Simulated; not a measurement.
# O7Ca2Ta2La, PBEsol with spin-orbit coupling: a self-consistent calculation at fixed positions

Program: an electronic-structure code (development build), plane waves with its own PAW datasets. The cell is a known structure type with other elements put in, then strained and with its atoms displaced. It was generated, and needn't be a real material.

## Input

Lengths are in Å, energies in eV and positions fractional. Keys for the starting density, mixing and convergence are left out.

```yaml
crystal:
  lattice:
    - [0.117797, 4.32656, 0.010198]
    - [4.020644, 0.117797, 0.036266]
    - [1.981032, 2.197381, -10.141421]
  atoms:
    - { symbol: O, position: [0.297021, 0.295692, 0.415989] }
    - { symbol: O, position: [0.697418, 0.686468, 0.571985] }
    - { symbol: O, position: [0.511596, 0.490673, 0.009233] }
    - { symbol: Ca, position: [0.723445, 0.220081, 0.497517] }
    - { symbol: Ca, position: [0.256027, 0.755894, 0.498707] }
    - { symbol: O, position: [0.603349, 0.097855, 0.816722] }
    - { symbol: O, position: [0.093697, 0.615353, 0.798197] }
    - { symbol: O, position: [0.421482, 0.935545, 0.192254] }
    - { symbol: O, position: [0.934689, 0.42261, 0.197232] }
    - { symbol: Ta, position: [0.393157, 0.396277, 0.213525] }
    - { symbol: Ta, position: [0.60238, 0.620689, 0.779179] }
    - { symbol: La, position: [0.03316, 0.006615, 0.987675] }
kpoints:
  mp_grid: { grid: [4, 5, 2], shift: [0.0, 0.5, 0.5] }
magnetization:
  noncollinear: true
  spin_orbit: true
scf:
  occupations: { method: methfessel_paxton, width: 0.0323 }
hamiltonian:
  pseudopotentials: { kind: paw_fr }
  xc: pbesol
basis:
  ecutwfc: 420
```

## Result

- Free energy: -33349.3886 eV per cell, -2779.1157 eV per atom (its zero depends on the PAW datasets)
- Energy extrapolated to zero smearing: -33349.3885 eV per cell
- Valence electrons: 99
- k-points at the start of the run: 20
- Spin: spinor wavefunctions, with every site's spin moment under 0.01 μB

Electrons near each atom are the smooth valence density's integral over a sphere (radii in Å: O 0.95, Ca 1.40, Ta 1.40, La 1.40). The spheres may overlap, only waves up to 11 Å⁻¹ are summed, and the values aren't ionic charges.

| Atom | Electrons |
|---|---|
| O 1 | 5.77 |
| O 2 | 5.76 |
| O 3 | 5.62 |
| Ca 4 | 8.96 |
| Ca 5 | 8.91 |
| O 6 | 5.69 |
| O 7 | 5.61 |
| O 8 | 5.72 |
| O 9 | 5.62 |
| Ta 10 | 11.60 |
| Ta 11 | 11.32 |
| La 12 | 8.04 |

Long-wave Fourier components of the smooth valence density, as its integral over the cell times exp(-iG·r), in electrons:

| h k l | d, Å | Re | Im |
|---|---|---|---|
| 0 0 1 | 10.163 | -0.20 | -0.12 |
| 0 0 2 | 5.082 | -0.20 | 0.65 |
| 1 0 0 | 4.230 | -17.3 | -1.42 |
| 1 0 1 | 4.223 | -13.6 | -0.30 |
| 0 1 0 | 3.953 | -13.5 | 0.12 |
| 0 1 1 | 3.926 | -15.8 | 0.14 |
| 1 0 -1 | 3.650 | 15.4 | -1.49 |
| 1 0 2 | 3.637 | 10.5 | 1.48 |
| 0 1 -1 | 3.481 | 14.8 | -1.92 |
| 0 1 2 | 3.428 | 14.3 | 1.80 |
| 0 0 3 | 3.388 | -29.3 | -0.41 |
| 1 1 1 | 3.028 | 1.98 | 1.73 |
| 1 0 -2 | 2.967 | 1.68 | -0.64 |
| 1 0 3 | 2.955 | 4.56 | 0.27 |

A later search on this cell and these settings reached a lower state, so the state above isn't the ground state.
